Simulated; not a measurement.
# BiF2N2H6, PBE: a self-consistent calculation at fixed positions

Program: an electronic-structure code (development build), plane waves with its own PAW datasets. The system is an isolated atom, molecule or cluster in a periodic box.

## Input

Lengths are in Å, energies in eV and positions fractional. Keys for the starting density, mixing and convergence are left out.

```yaml
crystal:
  lattice:
    - [13.028132, 0.0, 0.0]
    - [0.0, 13.028132, 0.0]
    - [0.0, 0.0, 13.028132]
  atoms:
    - { symbol: Bi, position: [0.5, 0.5, 0.5] }
    - { symbol: F, position: [0.583879173, 0.583879173, 0.583879173] }
    - { symbol: F, position: [0.583879173, 0.416120827, 0.416120827] }
    - { symbol: "N", position: [0.407466368, 0.592533632, 0.407466368] }
    - { symbol: H, position: [0.361374056, 0.638625944, 0.45083286] }
    - { symbol: H, position: [0.45083286, 0.638625944, 0.361374056] }
    - { symbol: H, position: [0.361374056, 0.54916714, 0.361374056] }
    - { symbol: "N", position: [0.407466368, 0.407466368, 0.592533632] }
    - { symbol: H, position: [0.421013259, 0.421013259, 0.668445545] }
    - { symbol: H, position: [0.331554455, 0.421013259, 0.578986741] }
    - { symbol: H, position: [0.421013259, 0.331554455, 0.578986741] }
kpoints:
  mp_grid: { grid: [1, 1, 1], shift: [0.0, 0.0, 0.0] }
magnetization:
  spin_polarized: false
scf:
  occupations: { method: fermi_dirac }
  lower_state_search: "off"
hamiltonian:
  pseudopotentials: { kind: paw }
  xc: pbe
total_charge: 1
basis:
  ecutwfc: 420
```

## Result

- Free energy: -14870.2629 eV per cell, -1351.8421 eV per atom (its zero depends on the PAW datasets)
- Energy extrapolated to zero smearing: -14870.2629 eV per cell
- Valence electrons: 44
- k-points at the start of the run: 1
- Spin: not polarised

Electrons near each atom are the smooth valence density's integral over a sphere (radii in Å: Bi 1.40, F 0.96, N 1.02, H 0.66). The spheres may overlap, only waves up to 11 Å⁻¹ are summed, and the values aren't ionic charges.

| Atom | Electrons |
|---|---|
| Bi 1 | 13.58 |
| F 2 | 6.75 |
| F 3 | 6.75 |
| N 4 | 5.59 |
| H 5 | 0.94 |
| H 6 | 0.93 |
| H 7 | 0.94 |
| N 8 | 5.59 |
| H 9 | 0.93 |
| H 10 | 0.94 |
| H 11 | 0.93 |

Long-wave Fourier components of the smooth valence density, as its integral over the cell times exp(-iG·r), in electrons:

| h k l | d, Å | Re | Im |
|---|---|---|---|
| 0 0 1 | 13.028 | -38.2 | -0.01 |
| 0 1 0 | 13.028 | -38.2 | 0.01 |
| 1 0 0 | 13.028 | -38.1 | -1.21 |
| 0 1 1 | 9.212 | 34.3 | 0.00 |
| 0 1 -1 | 9.212 | 32.3 | 0.00 |
| 1 0 1 | 9.212 | 33.3 | 0.59 |
| 1 0 -1 | 9.212 | 33.3 | 0.59 |
| 1 1 0 | 9.212 | 33.3 | 0.59 |
| 1 -1 0 | 9.212 | 33.3 | 0.59 |
| 1 1 1 | 7.522 | -29.9 | -4.41 |
| 1 1 -1 | 7.522 | -28.6 | 4.11 |
| 1 -1 1 | 7.522 | -28.6 | 4.15 |
| 1 -1 -1 | 7.522 | -29.9 | -4.41 |
| 0 0 2 | 6.514 | 23.7 | 0.01 |

This state isn't known to be the ground state.
